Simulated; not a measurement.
# C4B2N2, PBE: a self-consistent calculation at fixed positions

Program: an electronic-structure code (development build), plane waves with its own PAW datasets. The cell is a slab in vacuum. It was generated, and needn't be a real material.

## Input

Lengths are in Å, energies in eV and positions fractional. Keys for the starting density, mixing and convergence are left out.

```yaml
crystal:
  lattice:
    - [3.583208, 0.0, 0.0]
    - [0.011618, 3.628818, 0.0]
    - [0.0, 0.0, 19.6631589]
  atoms:
    - { symbol: C, position: [0.494559, 0.255897, 0.52493853] }
    - { symbol: C, position: [0.474562, 0.756698, 0.43514372] }
    - { symbol: B, position: [0.989213, 0.74188, 0.5248285] }
    - { symbol: B, position: [0.014647, 0.233725, 0.43228049] }
    - { symbol: "N", position: [0.245775, 0.998779, 0.47513154] }
    - { symbol: "N", position: [0.755114, 0.017571, 0.56771951] }
    - { symbol: C, position: [0.758385, 0.513672, 0.47407695] }
    - { symbol: C, position: [0.246359, 0.50982, 0.5661408] }
kpoints:
  mp_grid: { grid: [5, 5, 1], shift: [0.5, 0.0, 0.0] }
magnetization:
  spin_polarized: false
scf:
  occupations: { method: fermi_dirac }
  lower_state_search: "off"
hamiltonian:
  pseudopotentials: { kind: paw }
  xc: pbe
efield:
  axis: 3
  dipole_correction: true
  amplitude: 0.025
basis:
  ecutwfc: 420
```

## Result

- Free energy: -2073.2773 eV per cell, -259.1597 eV per atom (its zero depends on the PAW datasets)
- Energy extrapolated to zero smearing: -2073.2283 eV per cell
- Valence electrons: 32
- k-points at the start of the run: 13
- Spin: not polarised

Electrons near each atom are the smooth valence density's integral over a sphere (radii in Å: C 1.06, B 1.15, N 1.02). The spheres may overlap, only waves up to 11 Å⁻¹ are summed, and the values aren't ionic charges.

| Atom | Electrons |
|---|---|
| C 1 | 4.37 |
| C 2 | 4.03 |
| B 3 | 4.32 |
| B 4 | 3.27 |
| N 5 | 5.49 |
| N 6 | 4.87 |
| C 7 | 4.43 |
| C 8 | 3.87 |

Long-wave Fourier components of the smooth valence density, as the integral over the cell of the density times exp(-iG·r), in electrons:

| h k l | d, Å | Re | Im |
|---|---|---|---|
| 0 0 1 | 19.663 | -29.9 | 0.55 |
| 0 0 2 | 9.832 | 24.3 | -0.95 |
| 0 0 3 | 6.554 | -16.7 | 1.06 |
| 0 0 4 | 4.916 | 8.84 | -0.79 |
| 0 0 5 | 3.933 | -2.30 | 0.15 |
| 0 1 0 | 3.629 | 2.08 | 0.26 |
| 1 0 0 | 3.583 | -1.48 | -0.35 |
| 0 1 1 | 3.569 | -1.19 | 0.06 |
| 0 1 -1 | 3.569 | -2.66 | -0.43 |
| 1 0 1 | 3.525 | 0.54 | 0.75 |
| 1 0 -1 | 3.525 | 2.23 | 0.08 |
| 0 1 2 | 3.404 | 0.19 | -0.41 |
| 0 1 -2 | 3.404 | 2.83 | 0.40 |
| 1 0 2 | 3.367 | 0.39 | -1.15 |

This state isn't known to be the ground state.
